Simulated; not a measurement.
# Ca2B6Be2, a composed functional: a self-consistent calculation at fixed positions

Program: an electronic-structure code (development build), plane waves with its own PAW datasets. The cell is a known structure type with other elements put in, at an estimated volume, with no exact symmetry. It was generated, and needn't be a real material.

## Input

Lengths are in Å, energies in eV and positions fractional. Keys for the starting density, mixing and convergence are left out.

```yaml
crystal:
  lattice:
    - [5.07212597, -0.16310198, 0.04512476]
    - [-2.67731374, 4.36787217, -0.05662577]
    - [0.04523116, -0.03942645, 5.00048304]
  atoms:
    - { symbol: Ca, position: [0.313182, 0.66167, 0.258403] }
    - { symbol: Ca, position: [0.663307, 0.3675, 0.742954] }
    - { symbol: B, position: [0.761817, 0.529891, 0.231778] }
    - { symbol: B, position: [0.228489, 0.75651, 0.77791] }
    - { symbol: B, position: [0.449019, 0.244727, 0.239963] }
    - { symbol: B, position: [0.235861, 0.438769, 0.749191] }
    - { symbol: B, position: [0.788574, 0.247583, 0.278074] }
    - { symbol: B, position: [0.538514, 0.76759, 0.743883] }
    - { symbol: Be, position: [0.015087, 0.037871, 0.020744] }
    - { symbol: Be, position: [0.006885, 0.010157, 0.476855] }
kpoints:
  mp_grid: { grid: [4, 4, 4], shift: [0.0, 0.5, 0.0] }
magnetization:
  spin_polarized: false
scf:
  occupations: { method: fermi_dirac }
  lower_state_search: "off"
hamiltonian:
  pseudopotentials: { kind: paw }
  xc: { exchange: { b88: 0.76, pbe: 0.24 }, correlation: pbe }
basis:
  ecutwfc: 420
```

## Result

- Free energy: -4760.4822 eV per cell, -476.0482 eV per atom (its zero depends on the PAW datasets)
- Energy extrapolated to zero smearing: -4760.4222 eV per cell
- Valence electrons: 42
- k-points at the start of the run: 32
- Spin: not polarised

Electrons near each atom are the smooth valence density's integral over a sphere (radii in Å: Ca 1.40, B 1.15, Be 1.31). The spheres may overlap, only waves up to 11 Å⁻¹ are summed, and the values aren't ionic charges.

| Atom | Electrons |
|---|---|
| Ca 1 | 8.89 |
| Ca 2 | 8.90 |
| B 3 | 3.49 |
| B 4 | 3.17 |
| B 5 | 3.32 |
| B 6 | 3.27 |
| B 7 | 3.16 |
| B 8 | 3.33 |
| Be 9 | 1.80 |
| Be 10 | 1.77 |

Long-wave Fourier components of the smooth valence density, as its integral over the cell times exp(-iG·r), in electrons:

| h k l | d, Å | Re | Im |
|---|---|---|---|
| 0 0 1 | 5.000 | -0.45 | -0.35 |
| 1 -1 0 | 4.487 | -6.65 | -0.75 |
| 0 1 0 | 4.279 | -10.3 | 0.05 |
| 1 0 0 | 4.239 | -7.38 | -0.84 |
| 1 -1 1 | 3.378 | 5.56 | 1.25 |
| 1 -1 -1 | 3.302 | -4.92 | -2.04 |
| 0 1 -1 | 3.275 | -4.03 | 1.05 |
| 1 0 1 | 3.244 | -5.20 | -1.59 |
| 0 1 1 | 3.227 | 4.34 | -0.57 |
| 1 0 -1 | 3.222 | 5.63 | 0.82 |
| 1 -2 0 | 2.557 | 10.6 | 3.14 |
| 2 -1 0 | 2.532 | 10.3 | 2.03 |
| 0 0 2 | 2.500 | -15.2 | 0.36 |
| 1 1 0 | 2.419 | 10.2 | -0.61 |

This state isn't known to be the ground state.
